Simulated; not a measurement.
# Cs3Se2O8H, r2SCAN: a self-consistent calculation at fixed positions

Program: an electronic-structure code (development build), plane waves with its own PAW datasets. The cell is strained, with displaced atoms. It was generated, and needn't be a real material.

## Input

Lengths are in Å, energies in eV and positions fractional. Keys for the starting density, mixing and convergence are left out.

```yaml
crystal:
  lattice:
    - [5.467749, 3.191451, 0.031156]
    - [5.41707, -3.104979, -0.06262]
    - [3.246906, -0.089097, -7.96692]
  atoms:
    - { symbol: Cs, position: [0.980375, 0.019349, 0.995338] }
    - { symbol: Cs, position: [0.186286, 0.196311, 0.383566] }
    - { symbol: Cs, position: [0.823689, 0.789284, 0.597208] }
    - { symbol: Se, position: [0.440247, 0.435777, 0.767424] }
    - { symbol: Se, position: [0.572526, 0.567525, 0.225621] }
    - { symbol: O, position: [0.701667, 0.26414, 0.319617] }
    - { symbol: O, position: [0.719132, 0.305721, 0.685162] }
    - { symbol: O, position: [0.295388, 0.727898, 0.699229] }
    - { symbol: O, position: [0.269615, 0.70445, 0.2969] }
    - { symbol: O, position: [0.407679, 0.376777, 0.983591] }
    - { symbol: O, position: [0.596056, 0.609893, 0.028628] }
    - { symbol: O, position: [0.298561, 0.287314, 0.7335] }
    - { symbol: O, position: [0.692455, 0.701162, 0.2644] }
    - { symbol: H, position: [0.504122, 0.488953, 0.004216] }
kpoints:
  mp_grid: { grid: [4, 4, 3], shift: [0.5, 0.0, 0.5] }
magnetization:
  spin_polarized: false
scf:
  occupations: { method: fermi_dirac }
  lower_state_search: "off"
hamiltonian:
  pseudopotentials: { kind: paw }
  xc: r2scan
basis:
  ecutwfc: 500
```

## Result

- Free energy: -32576.1211 eV per cell, -2326.8658 eV per atom (its zero depends on the PAW datasets)
- Energy extrapolated to zero smearing: -32576.1211 eV per cell
- Valence electrons: 108
- k-points at the start of the run: 24
- Spin: not polarised

Electrons near each atom are the smooth valence density's integral over a sphere (radii in Å: Cs 1.40, Se 1.40, O 0.95, H 0.66). The spheres may overlap, only waves up to 11 Å⁻¹ are summed, and the values aren't ionic charges.

| Atom | Electrons |
|---|---|
| Cs 1 | 6.70 |
| Cs 2 | 6.69 |
| Cs 3 | 6.69 |
| Se 4 | 18.47 |
| Se 5 | 18.94 |
| O 6 | 5.79 |
| O 7 | 5.90 |
| O 8 | 5.90 |
| O 9 | 5.79 |
| O 10 | 5.81 |
| O 11 | 5.96 |
| O 12 | 5.71 |
| O 13 | 5.96 |
| H 14 | 0.78 |

Long-wave Fourier components of the smooth valence density, as its integral over the cell times exp(-iG·r), in electrons:

| h k l | d, Å | Re | Im |
|---|---|---|---|
| 0 0 1 | 7.955 | 2.51 | -0.88 |
| 1 0 0 | 5.400 | -32.2 | 1.44 |
| 0 1 0 | 5.275 | -31.8 | -0.78 |
| 1 1 1 | 5.250 | -16.9 | 0.26 |
| 1 1 0 | 5.033 | 31.1 | -1.02 |
| 0 1 1 | 4.935 | 8.27 | -0.41 |
| 1 0 1 | 4.893 | 6.19 | -0.17 |
| 1 0 -1 | 4.137 | -23.1 | -0.19 |
| 0 1 -1 | 4.003 | -21.5 | 0.19 |
| 0 0 2 | 3.977 | -31.8 | -1.37 |
| 1 1 2 | 3.932 | -19.1 | 1.47 |
| 1 1 -1 | 3.669 | 32.2 | -1.38 |
| 0 1 2 | 3.585 | 33.7 | 1.02 |
| 1 0 2 | 3.517 | 31.8 | 3.74 |

This state isn't known to be the ground state.
